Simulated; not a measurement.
# Er4Ge4Ti4, PBE: a self-consistent calculation at fixed positions

Program: an electronic-structure code (development build), plane waves with its own PAW datasets. The cell is a slab in vacuum. It was generated, and needn't be a real material.

## Input

Lengths are in Å, energies in eV and positions fractional. Keys for the starting density, mixing and convergence are left out.

```yaml
crystal:
  lattice:
    - [4.02932, 0.0, 0.0]
    - [-0.018373, 8.556839, 0.0]
    - [0.0, 0.0, 23.17254289]
  atoms:
    - { symbol: Er, position: [0.259406, 0.592429, 0.38892235] }
    - { symbol: Er, position: [0.260028, 0.38527, 0.54466138] }
    - { symbol: Er, position: [0.771096, 0.240447, 0.41913383] }
    - { symbol: Er, position: [0.758582, 0.029083, 0.57257711] }
    - { symbol: Ge, position: [0.258904, 0.070649, 0.4779921] }
    - { symbol: Ge, position: [0.278287, 0.839042, 0.63093309] }
    - { symbol: Ge, position: [0.747663, 0.559588, 0.47939703] }
    - { symbol: Ge, position: [0.758508, 0.337146, 0.63318657] }
    - { symbol: Ti, position: [0.254002, 0.973108, 0.36681343] }
    - { symbol: Ti, position: [0.22413, 0.753491, 0.51551478] }
    - { symbol: Ti, position: [0.752473, 0.862293, 0.44174815] }
    - { symbol: Ti, position: [0.752415, 0.63908, 0.59522687] }
kpoints:
  mp_grid: { grid: [5, 2, 1], shift: [0.0, 0.0, 0.0] }
magnetization:
  spin_polarized: false
scf:
  occupations: { method: fermi_dirac }
  lower_state_search: "off"
hamiltonian:
  pseudopotentials: { kind: paw }
  xc: pbe
efield:
  axis: 3
  dipole_correction: true
  amplitude: -0.094
basis:
  ecutwfc: 420
```

## Result

- Free energy: -75522.6995 eV per cell, -6293.5583 eV per atom (its zero depends on the PAW datasets)
- Energy extrapolated to zero smearing: -75521.4499 eV per cell
- Valence electrons: 192
- k-points at the start of the run: 6
- Spin: not polarised

Electrons near each atom are the smooth valence density's integral over a sphere (radii in Å: Er 1.40, Ge 1.40, Ti 1.40). The spheres may overlap, only waves up to 11 Å⁻¹ are summed, and the values aren't ionic charges.

| Atom | Electrons |
|---|---|
| Er 1 | 20.00 |
| Er 2 | 20.04 |
| Er 3 | 20.02 |
| Er 4 | 20.00 |
| Ge 5 | 13.15 |
| Ge 6 | 12.84 |
| Ge 7 | 13.19 |
| Ge 8 | 12.74 |
| Ti 9 | 10.64 |
| Ti 10 | 10.89 |
| Ti 11 | 10.88 |
| Ti 12 | 10.74 |

Long-wave Fourier components of the smooth valence density, as the integral over the cell of the density times exp(-iG·r), in electrons:

| h k l | d, Å | Re | Im |
|---|---|---|---|
| 0 0 1 | 23.172 | -163 | 2.69 |
| 0 0 2 | 11.586 | 92.6 | -2.81 |
| 0 1 0 | 8.557 | -0.07 | 2.53 |
| 0 1 1 | 8.027 | 1.73 | -0.51 |
| 0 1 -1 | 8.027 | -0.67 | -1.14 |
| 0 0 3 | 7.724 | -16.2 | 0.22 |
| 0 1 2 | 6.883 | -2.39 | -4.25 |
| 0 1 -2 | 6.883 | -0.33 | -1.53 |
| 0 0 4 | 5.793 | -33.0 | 2.52 |
| 0 1 3 | 5.734 | 1.17 | 7.63 |
| 0 1 -3 | 5.734 | 2.10 | 3.08 |
| 0 1 4 | 4.797 | 0.32 | -4.58 |
| 0 1 -4 | 4.797 | -2.96 | -2.71 |
| 0 0 5 | 4.635 | 42.9 | -2.32 |

This state isn't known to be the ground state. Spin polarisation was switched off, and a magnetic state may lie much lower.
